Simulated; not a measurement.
# S4SiInCd, PBE: a self-consistent calculation at fixed positions

Program: an electronic-structure code (development build), plane waves with its own PAW datasets. The cell is a known structure type with other elements put in, then strained and with its atoms displaced. It was generated, and needn't be a real material.

## Input

Lengths are in Å, energies in eV and positions fractional. Keys for the starting density, mixing and convergence are left out.

```yaml
crystal:
  lattice:
    - [3.91672, 0.063557, 0.052511]
    - [-1.903318, 3.350442, -0.034168]
    - [0.170676, -0.029696, 12.623662]
  atoms:
    - { symbol: S, position: [0.984834, 0.97991, 0.350146] }
    - { symbol: S, position: [0.295356, 0.640851, 0.094604] }
    - { symbol: Si, position: [0.282846, 0.628603, 0.285592] }
    - { symbol: In, position: [0.319301, 0.667441, 0.809019] }
    - { symbol: Cd, position: [0.98245, 0.982175, 0.540507] }
    - { symbol: S, position: [0.673248, 0.311453, 0.92564] }
    - { symbol: S, position: [0.353951, 0.675209, 0.609915] }
kpoints:
  mp_grid: { grid: [5, 5, 2], shift: [0.0, 0.0, 0.0] }
magnetization:
  spin_polarized: false
scf:
  occupations: { method: fermi_dirac }
  lower_state_search: "off"
hamiltonian:
  pseudopotentials: { kind: paw }
  xc: pbe
basis:
  ecutwfc: 420
```

## Result

- Free energy: -18096.2789 eV per cell, -2585.1827 eV per atom (its zero depends on the PAW datasets)
- Energy extrapolated to zero smearing: -18096.2342 eV per cell
- Valence electrons: 61
- k-points at the start of the run: 26
- Spin: not polarised

Electrons near each atom are the smooth valence density's integral over a sphere (radii in Å: S 1.32, Si 1.40, In 1.40, Cd 1.40). The spheres may overlap, only waves up to 11 Å⁻¹ are summed, and the values aren't ionic charges.

| Atom | Electrons |
|---|---|
| S 1 | 5.43 |
| S 2 | 5.00 |
| Si 3 | 3.17 |
| In 4 | 11.37 |
| Cd 5 | 19.00 |
| S 6 | 5.08 |
| S 7 | 5.53 |

Long-wave Fourier components of the smooth valence density, as its integral over the cell times exp(-iG·r), in electrons:

| h k l | d, Å | Re | Im |
|---|---|---|---|
| 0 0 1 | 12.620 | -12.9 | 11.3 |
| 0 0 2 | 6.310 | 9.15 | -0.92 |
| 0 0 3 | 4.207 | -13.6 | 10.6 |
| 1 0 0 | 3.436 | 9.49 | -9.80 |
| 0 1 0 | 3.381 | 7.91 | 12.5 |
| 1 -1 0 | 3.341 | 6.95 | 10.6 |
| 1 0 1 | 3.333 | -13.0 | -5.34 |
| 1 0 -1 | 3.298 | -21.3 | 1.03 |
| 0 1 -1 | 3.270 | -13.2 | -0.01 |
| 0 1 1 | 3.261 | -22.9 | -4.19 |
| 1 -1 1 | 3.250 | -23.5 | -3.17 |
| 1 -1 -1 | 3.209 | -14.2 | 3.36 |
| 0 0 4 | 3.155 | 0.41 | -22.5 |
| 1 0 2 | 3.045 | 11.5 | 2.24 |

This state isn't known to be the ground state.
